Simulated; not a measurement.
# K2SeI6, a composed functional: a self-consistent calculation at fixed positions

Program: an electronic-structure code (development build), plane waves with its own PAW datasets. The cell is a known structure type with other elements put in, at an estimated volume, with no exact symmetry. It was generated, and needn't be a real material.

## Input

Lengths are in Å, energies in eV and positions fractional. Keys for the starting density, mixing and convergence are left out.

```yaml
crystal:
  lattice:
    - [-0.00507723, 5.61667532, 5.52799736]
    - [5.53707453, -0.03690717, 5.55982631]
    - [5.54143456, 5.6528653, -0.04126621]
  atoms:
    - { symbol: K, position: [0.244947, 0.259359, 0.257966] }
    - { symbol: K, position: [0.755478, 0.749908, 0.750687] }
    - { symbol: Se, position: [0.001256, 0.99392, 0.999601] }
    - { symbol: I, position: [0.761384, 0.255605, 0.23423] }
    - { symbol: I, position: [0.243592, 0.753981, 0.244798] }
    - { symbol: I, position: [0.239575, 0.761893, 0.754866] }
    - { symbol: I, position: [0.764964, 0.248039, 0.752839] }
    - { symbol: I, position: [0.243769, 0.249385, 0.756279] }
    - { symbol: I, position: [0.753874, 0.755893, 0.24226] }
kpoints:
  mp_grid: { grid: [3, 3, 3], shift: [0.5, 0.5, 0.0] }
magnetization:
  spin_polarized: false
scf:
  occupations: { method: fermi_dirac }
  lower_state_search: "off"
hamiltonian:
  pseudopotentials: { kind: paw }
  xc: { exchange: { slater: 0.44, rpw86: 0.56 }, correlation: pbe }
basis:
  ecutwfc: 420
```

## Result

- Free energy: -53159.0549 eV per cell, -5906.5617 eV per atom (its zero depends on the PAW datasets)
- Energy extrapolated to zero smearing: -53159.0532 eV per cell
- Valence electrons: 136
- k-points at the start of the run: 14
- Spin: not polarised

Electrons near each atom are the smooth valence density's integral over a sphere (radii in Å: K 1.40, Se 1.40, I 1.40). The spheres may overlap, only waves up to 11 Å⁻¹ are summed, and the values aren't ionic charges.

| Atom | Electrons |
|---|---|
| K 1 | 7.78 |
| K 2 | 7.78 |
| Se 3 | 14.90 |
| I 4 | 15.06 |
| I 5 | 15.05 |
| I 6 | 15.08 |
| I 7 | 15.05 |
| I 8 | 15.05 |
| I 9 | 15.06 |

Long-wave Fourier components of the smooth valence density, as its integral over the cell times exp(-iG·r), in electrons:

| h k l | d, Å | Re | Im |
|---|---|---|---|
| 0 0 1 | 6.481 | 18.1 | 0.12 |
| 0 1 0 | 6.474 | 15.7 | 0.45 |
| 1 0 0 | 6.426 | 19.9 | -0.16 |
| 1 1 1 | 6.418 | 17.6 | 0.32 |
| 1 0 1 | 5.653 | 28.3 | 2.15 |
| 1 1 0 | 5.564 | 28.0 | -1.48 |
| 0 1 1 | 5.542 | 28.1 | 1.66 |
| 0 1 -1 | 3.991 | -0.27 | -0.90 |
| 1 -1 0 | 3.958 | -0.03 | -0.42 |
| 1 1 2 | 3.957 | -0.08 | -0.42 |
| 2 1 1 | 3.940 | 0.05 | 0.14 |
| 1 0 -1 | 3.930 | 0.07 | 0.20 |
| 1 2 1 | 3.923 | -0.24 | 1.49 |
| 1 0 2 | 3.410 | 11.7 | 0.10 |

This state isn't known to be the ground state.
